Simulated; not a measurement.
# Dy2Mg6, PBE: a self-consistent calculation at fixed positions

Program: an electronic-structure code (development build), plane waves with its own PAW datasets. The cell matches entry 1540879 of the Crystallography Open Database, at 1.014 times its volume per atom.

## Input

Lengths are in Å, energies in eV and positions fractional. Keys for the starting density, mixing and convergence are left out.

```yaml
crystal:
  lattice:
    - [3.66524917, 7.33049835, 3.66524917]
    - [3.66524917, 0.0, 3.66524917]
    - [-3.66524917, 0.0, 3.66524917]
  atoms:
    - { symbol: Dy, position: [0.0, 0.0, 0.0], spin: 5.0 }
    - { symbol: Dy, position: [0.5, 0.0, 0.5], spin: -5.0 }
    - { symbol: Mg, position: [0.25, 0.25, 0.0] }
    - { symbol: Mg, position: [0.75, 0.25, 0.5] }
    - { symbol: Mg, position: [0.25, 0.75, 0.5] }
    - { symbol: Mg, position: [0.75, 0.75, 0.0] }
    - { symbol: Mg, position: [0.0, 0.5, 0.5] }
    - { symbol: Mg, position: [0.5, 0.5, 0.0] }
kpoints:
  mp_grid: { grid: [3, 4, 4], shift: [0.0, 0.5, 0.5] }
magnetization:
  spin_polarized: true
scf:
  occupations: { method: fermi_dirac }
hamiltonian:
  pseudopotentials: { kind: paw }
  xc: pbe
basis:
  ecutwfc: 420
```

## Result

- Free energy: -32754.3687 eV per cell, -4094.2961 eV per atom (its zero depends on the PAW datasets)
- Energy extrapolated to zero smearing: -32754.1783 eV per cell
- Valence electrons: 100
- k-points at the start of the run: 12
- Spin: collinear
- Total spin moment of the cell: about 0.0 μB

Electrons near each atom are the smooth valence density's integral over a sphere (radii in Å: Dy 1.40, Mg 1.40). The spheres may overlap, only waves up to 11 Å⁻¹ are summed, and the values aren't ionic charges. The spin moments are the program's own, from other spheres that don't overlap.

| Atom | Electrons | Spin moment, μB |
|---|---|---|
| Dy 1 | 17.83 | 4.63 |
| Dy 2 | 17.83 | -4.63 |
| Mg 3 | 8.95 | 0.00 |
| Mg 4 | 8.95 | 0.00 |
| Mg 5 | 8.95 | 0.00 |
| Mg 6 | 8.95 | 0.00 |
| Mg 7 | 8.87 | 0.00 |
| Mg 8 | 8.87 | 0.00 |

Long-wave Fourier components of the smooth valence density, as its integral over the cell times exp(-iG·r), in electrons:

| h k l | d, Å | Re | Im |
|---|---|---|---|
| 0 1 0 | 4.232 | 14.3 | 0.00 |
| 1 0 1 | 4.232 | 14.3 | 0.00 |
| 1 0 -1 | 4.232 | 14.3 | 0.00 |
| 2 1 0 | 4.232 | 14.3 | 0.00 |
| 2 0 0 | 3.665 | 13.0 | 0.00 |
| 1 1 -1 | 3.665 | 13.0 | 0.00 |
| 1 1 1 | 3.665 | 13.0 | 0.00 |
| 1 -1 1 | 2.592 | 62.0 | 0.00 |
| 1 -1 -1 | 2.592 | 62.0 | 0.00 |
| 3 1 1 | 2.592 | 62.0 | 0.00 |
| 3 1 -1 | 2.592 | 62.0 | 0.00 |
| 2 2 0 | 2.592 | 62.0 | 0.00 |
| 0 0 2 | 2.592 | 62.0 | 0.00 |
| 2 -1 0 | 2.210 | 7.37 | 0.00 |

This state isn't known to be the ground state. An open f shell has many self-consistent states, and a run often ends in a higher one.
